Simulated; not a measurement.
# TlBr, LDA: a self-consistent calculation at fixed positions

Program: an electronic-structure code (development build), plane waves with its own PAW datasets. The cell matches entry 9008825 of the Crystallography Open Database, at 1.005 times its volume per atom.

## Input

Lengths are in Å, energies in eV and positions fractional. Keys for the starting density, mixing and convergence are left out.

```yaml
crystal:
  lattice:
    - [3.98662, 0.0, 0.0]
    - [0.0, 3.98662, 0.0]
    - [0.0, 0.0, 3.98662]
  atoms:
    - { symbol: Tl, position: [0.0, 0.0, 0.0] }
    - { symbol: Br, position: [0.5, 0.5, 0.5] }
kpoints:
  mp_grid: { grid: [5, 5, 5], shift: [0.0, 0.0, 0.0] }
magnetization:
  spin_polarized: false
scf:
  occupations: { method: gaussian, width: 0.1816 }
  lower_state_search: "off"
hamiltonian:
  pseudopotentials: { kind: paw }
  xc: lda
basis:
  ecutwfc: 420
```

## Result

- Free energy: -13841.8593 eV per cell, -6920.9296 eV per atom (its zero depends on the PAW datasets)
- Energy extrapolated to zero smearing: -13841.8593 eV per cell
- Valence electrons: 20
- k-points at the start of the run: 10
- Spin: not polarised

Electrons near each atom are the smooth valence density's integral over a sphere (radii in Å: Tl 1.40, Br 1.40). The spheres may overlap, only waves up to 11 Å⁻¹ are summed, and the values aren't ionic charges.

| Atom | Electrons |
|---|---|
| Tl 1 | 11.11 |
| Br 2 | 5.99 |

Long-wave Fourier components of the smooth valence density, as its integral over the cell times exp(-iG·r), in electrons:

| h k l | d, Å | Re | Im |
|---|---|---|---|
| 0 0 1 | 3.987 | 4.48 | 0.00 |
| 0 1 0 | 3.987 | 4.48 | 0.00 |
| 1 0 0 | 3.987 | 4.48 | 0.00 |
| 0 1 1 | 2.819 | 8.96 | 0.00 |
| 0 1 -1 | 2.819 | 8.96 | 0.00 |
| 1 0 1 | 2.819 | 8.96 | 0.00 |
| 1 0 -1 | 2.819 | 8.96 | 0.00 |
| 1 1 0 | 2.819 | 8.96 | 0.00 |
| 1 -1 0 | 2.819 | 8.96 | 0.00 |
| 1 1 1 | 2.302 | 3.53 | 0.00 |
| 1 1 -1 | 2.302 | 3.53 | 0.00 |
| 1 -1 1 | 2.302 | 3.53 | 0.00 |
| 1 -1 -1 | 2.302 | 3.53 | 0.00 |
| 0 0 2 | 1.993 | 4.53 | 0.00 |

This state isn't known to be the ground state.
